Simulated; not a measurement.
# O2H2Li2, a composed functional: a self-consistent calculation at fixed positions

Program: an electronic-structure code (development build), plane waves with its own PAW datasets. The cell is strained, with displaced atoms. It was generated, and needn't be a real material.

## Input

Lengths are in Å, energies in eV and positions fractional. Keys for the starting density, mixing and convergence are left out.

```yaml
crystal:
  lattice:
    - [3.623327, -0.025212, 0.001499]
    - [-0.025212, 3.593302, -0.037722]
    - [0.001833, -0.046105, 4.455394]
  atoms:
    - { symbol: O, position: [0.002317, 0.502157, 0.192418] }
    - { symbol: O, position: [0.498346, 0.001515, 0.809419] }
    - { symbol: H, position: [0.007665, 0.493011, 0.410731] }
    - { symbol: H, position: [0.491874, 0.997913, 0.591094] }
    - { symbol: Li, position: [0.995539, 0.995905, 0.996097] }
    - { symbol: Li, position: [0.499702, 0.49686, 0.998897] }
kpoints:
  mp_grid: { grid: [5, 5, 4], shift: [0.5, 0.5, 0.5] }
magnetization:
  spin_polarized: false
scf:
  occupations: { method: fermi_dirac }
  lower_state_search: "off"
hamiltonian:
  pseudopotentials: { kind: paw }
  xc: { exchange: { slater: 0.69, rpw86: 0.31 }, correlation: lda }
basis:
  ecutwfc: 420
```

## Result

- Free energy: -1570.6607 eV per cell, -261.7768 eV per atom (its zero depends on the PAW datasets)
- Energy extrapolated to zero smearing: -1570.6607 eV per cell
- Valence electrons: 20
- k-points at the start of the run: 50
- Spin: not polarised

Electrons near each atom are the smooth valence density's integral over a sphere (radii in Å: O 0.95, H 0.66, Li 1.40). The spheres may overlap, only waves up to 11 Å⁻¹ are summed, and the values aren't ionic charges.

| Atom | Electrons |
|---|---|
| O 1 | 5.83 |
| O 2 | 5.84 |
| H 3 | 1.03 |
| H 4 | 1.03 |
| Li 5 | 3.53 |
| Li 6 | 3.54 |

Long-wave Fourier components of the smooth valence density, as its integral over the cell times exp(-iG·r), in electrons:

| h k l | d, Å | Re | Im |
|---|---|---|---|
| 0 0 1 | 4.455 | 7.34 | 0.05 |
| 1 0 0 | 3.623 | 0.00 | -0.13 |
| 0 1 -1 | 2.825 | -0.03 | -8.80 |
| 1 0 1 | 2.812 | -0.07 | -8.70 |
| 1 0 -1 | 2.810 | -0.03 | 8.76 |
| 0 1 1 | 2.768 | 0.13 | 8.70 |
| 1 -1 0 | 2.569 | -5.41 | -0.08 |
| 1 1 0 | 2.533 | -5.32 | 0.21 |
| 1 -1 1 | 2.240 | 1.42 | 0.00 |
| 0 0 2 | 2.227 | -1.73 | 0.16 |
| 1 1 -1 | 2.216 | 1.22 | 0.11 |
| 1 -1 -1 | 2.211 | 1.24 | -0.12 |
| 1 1 1 | 2.189 | 1.44 | 0.22 |
| 0 1 -2 | 1.911 | -0.03 | -3.33 |

This state isn't known to be the ground state.
